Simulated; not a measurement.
# La2Fe2As2O2, r2SCAN: a self-consistent calculation at fixed positions

Program: an electronic-structure code (development build), plane waves with its own PAW datasets. The cell is strained, with displaced atoms. It was generated, and needn't be a real material.

## Input

Lengths are in Å, energies in eV and positions fractional. Keys for the starting density, mixing and convergence are left out.

```yaml
crystal:
  lattice:
    - [4.148426, -0.050412, -0.049658]
    - [-0.050412, 4.078082, 0.04194]
    - [-0.107563, 0.090846, 8.533829]
  atoms:
    - { symbol: La, position: [0.301965, 0.28141, 0.146254] }
    - { symbol: La, position: [0.752106, 0.795893, 0.866576] }
    - { symbol: Fe, position: [0.678712, 0.229303, 0.477444] }
    - { symbol: Fe, position: [0.175694, 0.783802, 0.488678] }
    - { symbol: As, position: [0.224324, 0.250603, 0.654813] }
    - { symbol: As, position: [0.707509, 0.774503, 0.355684] }
    - { symbol: O, position: [0.780635, 0.30111, 0.008459] }
    - { symbol: O, position: [0.274874, 0.762063, 0.980713] }
kpoints:
  mp_grid: { grid: [4, 5, 2], shift: [0.0, 0.5, 0.5] }
magnetization:
  spin_polarized: false
scf:
  occupations: { method: cold, width: 0.1404 }
  lower_state_search: "off"
hamiltonian:
  pseudopotentials: { kind: paw }
  xc: r2scan
basis:
  ecutwfc: 500
```

## Result

- Free energy: -32375.5398 eV per cell, -4046.9425 eV per atom (its zero depends on the PAW datasets)
- Energy extrapolated to zero smearing: -32375.5445 eV per cell
- Valence electrons: 96
- k-points at the start of the run: 20
- Spin: not polarised

Electrons near each atom are the smooth valence density's integral over a sphere (radii in Å: La 1.40, Fe 1.40, As 1.40, O 0.95). The spheres may overlap, only waves up to 11 Å⁻¹ are summed, and the values aren't ionic charges.

| Atom | Electrons |
|---|---|
| La 1 | 8.24 |
| La 2 | 8.31 |
| Fe 3 | 15.90 |
| Fe 4 | 15.81 |
| As 5 | 14.17 |
| As 6 | 14.61 |
| O 7 | 5.74 |
| O 8 | 5.75 |

Long-wave Fourier components of the smooth valence density, as its integral over the cell times exp(-iG·r), in electrons:

| h k l | d, Å | Re | Im |
|---|---|---|---|
| 0 0 1 | 8.531 | -23.4 | -2.77 |
| 0 0 2 | 4.265 | 27.0 | 7.09 |
| 1 0 0 | 4.147 | -2.74 | 0.15 |
| 0 1 0 | 4.077 | 5.60 | -0.20 |
| 1 0 -1 | 3.765 | -11.8 | -5.62 |
| 0 1 1 | 3.708 | 2.10 | 0.35 |
| 1 0 1 | 3.694 | 11.3 | 5.65 |
| 0 1 -1 | 3.649 | -14.6 | -0.25 |
| 1 0 -2 | 3.010 | 27.2 | 5.48 |
| 0 1 2 | 2.978 | -24.0 | 6.62 |
| 1 -1 0 | 2.943 | -2.08 | -4.66 |
| 1 0 2 | 2.938 | -24.8 | -2.00 |
| 0 1 -2 | 2.917 | 28.3 | -2.18 |
| 1 1 0 | 2.873 | 2.17 | 6.10 |

This state isn't known to be the ground state.
